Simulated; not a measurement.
# BaB2O5Cu, r2SCAN: a self-consistent calculation at fixed positions

Program: an electronic-structure code (development build), plane waves with its own PAW datasets. The cell matches entry 1510883 of the Crystallography Open Database, at 0.992 times its volume per atom.

## Input

Lengths are in Å, energies in eV and positions fractional. Keys for the starting density, mixing and convergence are left out.

```yaml
crystal:
  lattice:
    - [3.234005, 4.570495, 0.0]
    - [3.234005, -4.570495, 0.0]
    - [0.423617, 0.0, -3.937876]
  atoms:
    - { symbol: Ba, position: [0.0, 0.0, 0.0] }
    - { symbol: B, position: [0.4879, 0.8705, 0.6] }
    - { symbol: B, position: [0.1295, 0.5121, 0.4] }
    - { symbol: O, position: [0.238, 0.762, 0.5] }
    - { symbol: O, position: [0.5411, 0.0853, 0.757] }
    - { symbol: O, position: [0.9147, 0.4589, 0.243] }
    - { symbol: O, position: [0.6666, 0.7608, 0.535] }
    - { symbol: O, position: [0.2392, 0.3334, 0.465] }
    - { symbol: Cu, position: [0.5898, 0.4102, 0.5] }
kpoints:
  mp_grid: { grid: [4, 4, 5], shift: [0.5, 0.5, 0.5] }
magnetization:
  spin_polarized: true
  magnetic_field: 2.68
scf:
  occupations: { method: fermi_dirac }
hamiltonian:
  pseudopotentials: { kind: paw }
  xc: r2scan
basis:
  ecutwfc: 500
```

## Result

- Free energy: -15760.3465 eV per cell, -1751.1496 eV per atom (its zero depends on the PAW datasets)
- Energy extrapolated to zero smearing: -15760.3464 eV per cell
- Valence electrons: 65
- k-points at the start of the run: 26
- Spin: collinear
- Total spin moment of the cell: about 1.0 μB

Electrons near each atom are the smooth valence density's integral over a sphere (radii in Å: Ba 1.40, B 1.15, O 0.95, Cu 1.40). The spheres may overlap, only waves up to 11 Å⁻¹ are summed, and the values aren't ionic charges. The spin moments are the program's own, from other spheres that don't overlap.

| Atom | Electrons | Spin moment, μB |
|---|---|---|
| Ba 1 | 7.35 | 0.00 |
| B 2 | 5.42 | 0.00 |
| B 3 | 5.42 | 0.00 |
| O 4 | 6.02 | 0.00 |
| O 5 | 5.91 | 0.05 |
| O 6 | 5.91 | 0.05 |
| O 7 | 5.94 | 0.07 |
| O 8 | 5.94 | 0.07 |
| Cu 9 | 19.14 | 0.67 |

Long-wave Fourier components of the smooth valence density, as its integral over the cell times exp(-iG·r), in electrons:

| h k l | d, Å | Re | Im |
|---|---|---|---|
| 0 1 0 | 5.260 | -10.9 | -5.51 |
| 1 0 0 | 5.260 | -10.9 | 5.51 |
| 1 -1 0 | 4.571 | 3.50 | -10.2 |
| 0 0 1 | 3.938 | -28.3 | 0.00 |
| 0 1 1 | 3.293 | 17.4 | 12.3 |
| 1 0 1 | 3.293 | 17.4 | -12.3 |
| 1 1 0 | 3.216 | 6.64 | 0.00 |
| 0 1 -1 | 3.028 | 18.8 | -8.51 |
| 1 0 -1 | 3.028 | 18.8 | 8.51 |
| 1 -1 1 | 2.983 | -4.73 | 7.33 |
| 1 -1 -1 | 2.983 | -4.73 | 7.33 |
| 1 -2 0 | 2.754 | 4.42 | 13.7 |
| 2 -1 0 | 2.754 | 4.42 | 13.7 |
| 1 1 1 | 2.632 | -11.5 | 0.00 |

This state isn't known to be the ground state.
